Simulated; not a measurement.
# Cu2C2O6Mg2Sn2Ni4, PBE: a self-consistent calculation at fixed positions

Program: an electronic-structure code (development build), plane waves with its own PAW datasets. The cell is a stack of two films. It was generated, and needn't be a real material.

## Input

Lengths are in Å, energies in eV and positions fractional. Keys for the starting density, mixing and convergence are left out.

```yaml
crystal:
  lattice:
    - [4.464281, -0.007538, -0.007635]
    - [0.009894, -5.879809, -0.000696]
    - [-0.014548, 0.00101, 8.507105]
  atoms:
    - { symbol: Cu, position: [0.474832, 0.402895, 0.157189] }
    - { symbol: Cu, position: [0.961914, 0.902474, 0.162321] }
    - { symbol: C, position: [0.454288, 0.009412, 0.383397] }
    - { symbol: C, position: [0.96104, 0.491234, 0.388509] }
    - { symbol: O, position: [0.740161, 0.005208, 0.369644] }
    - { symbol: O, position: [0.834454, 0.238369, 0.067238] }
    - { symbol: O, position: [0.344994, 0.097602, 0.258222] }
    - { symbol: O, position: [0.680089, 0.525554, 0.374706] }
    - { symbol: O, position: [0.082451, 0.61283, 0.264683] }
    - { symbol: O, position: [0.612876, 0.757143, 0.049582] }
    - { symbol: Mg, position: [0.961399, 0.375143, 0.577286] }
    - { symbol: Mg, position: [0.425867, 0.875963, 0.810402] }
    - { symbol: Sn, position: [0.980691, 0.898186, 0.587702] }
    - { symbol: Sn, position: [0.470473, 0.409183, 0.813517] }
    - { symbol: Ni, position: [0.461217, 0.125732, 0.598386] }
    - { symbol: Ni, position: [0.944652, 0.660255, 0.830074] }
    - { symbol: Ni, position: [0.433065, 0.633291, 0.574994] }
    - { symbol: Ni, position: [0.956147, 0.172814, 0.822833] }
kpoints:
  mp_grid: { grid: [4, 3, 2], shift: [0.0, 0.5, 0.5] }
magnetization:
  spin_polarized: false
scf:
  occupations: { method: fermi_dirac }
  lower_state_search: "off"
hamiltonian:
  pseudopotentials: { kind: paw }
  xc: pbe
basis:
  ecutwfc: 420
```

## Result

- Free energy: -56398.3907 eV per cell, -3133.2439 eV per atom (its zero depends on the PAW datasets)
- Energy extrapolated to zero smearing: -56398.2517 eV per cell
- Valence electrons: 202
- k-points at the start of the run: 12
- Spin: not polarised

Electrons near each atom are the smooth valence density's integral over a sphere (radii in Å: Cu 1.40, C 1.06, O 0.95, Mg 1.40, Sn 1.40, Ni 1.38). The spheres may overlap, only waves up to 11 Å⁻¹ are summed, and the values aren't ionic charges.

| Atom | Electrons |
|---|---|
| Cu 1 | 18.31 |
| Cu 2 | 18.50 |
| C 3 | 5.24 |
| C 4 | 5.05 |
| O 5 | 5.95 |
| O 6 | 5.44 |
| O 7 | 5.92 |
| O 8 | 5.95 |
| O 9 | 5.79 |
| O 10 | 5.43 |
| Mg 11 | 9.96 |
| Mg 12 | 9.38 |
| Sn 13 | 12.55 |
| Sn 14 | 12.51 |
| Ni 15 | 18.05 |
| Ni 16 | 17.55 |
| Ni 17 | 17.70 |
| Ni 18 | 17.59 |

Long-wave Fourier components of the smooth valence density, as its integral over the cell times exp(-iG·r), in electrons:

| h k l | d, Å | Re | Im |
|---|---|---|---|
| 0 0 1 | 8.507 | -8.20 | 20.6 |
| 0 1 0 | 5.880 | -0.09 | 1.27 |
| 0 1 -1 | 4.837 | -5.10 | -0.61 |
| 0 1 1 | 4.836 | -1.88 | -3.01 |
| 1 0 0 | 4.464 | -1.42 | 9.09 |
| 0 0 2 | 4.253 | -23.5 | -24.2 |
| 1 0 -1 | 3.959 | 11.2 | 5.65 |
| 1 0 1 | 3.947 | 19.7 | 14.1 |
| 1 1 0 | 3.561 | 18.8 | 17.3 |
| 1 -1 0 | 3.550 | 19.6 | -12.3 |
| 0 1 -2 | 3.447 | 0.69 | 10.1 |
| 0 1 2 | 3.446 | -4.19 | -4.20 |
| 1 1 -1 | 3.288 | -7.46 | 13.3 |
| 1 1 1 | 3.282 | 31.1 | -0.91 |

This state isn't known to be the ground state.
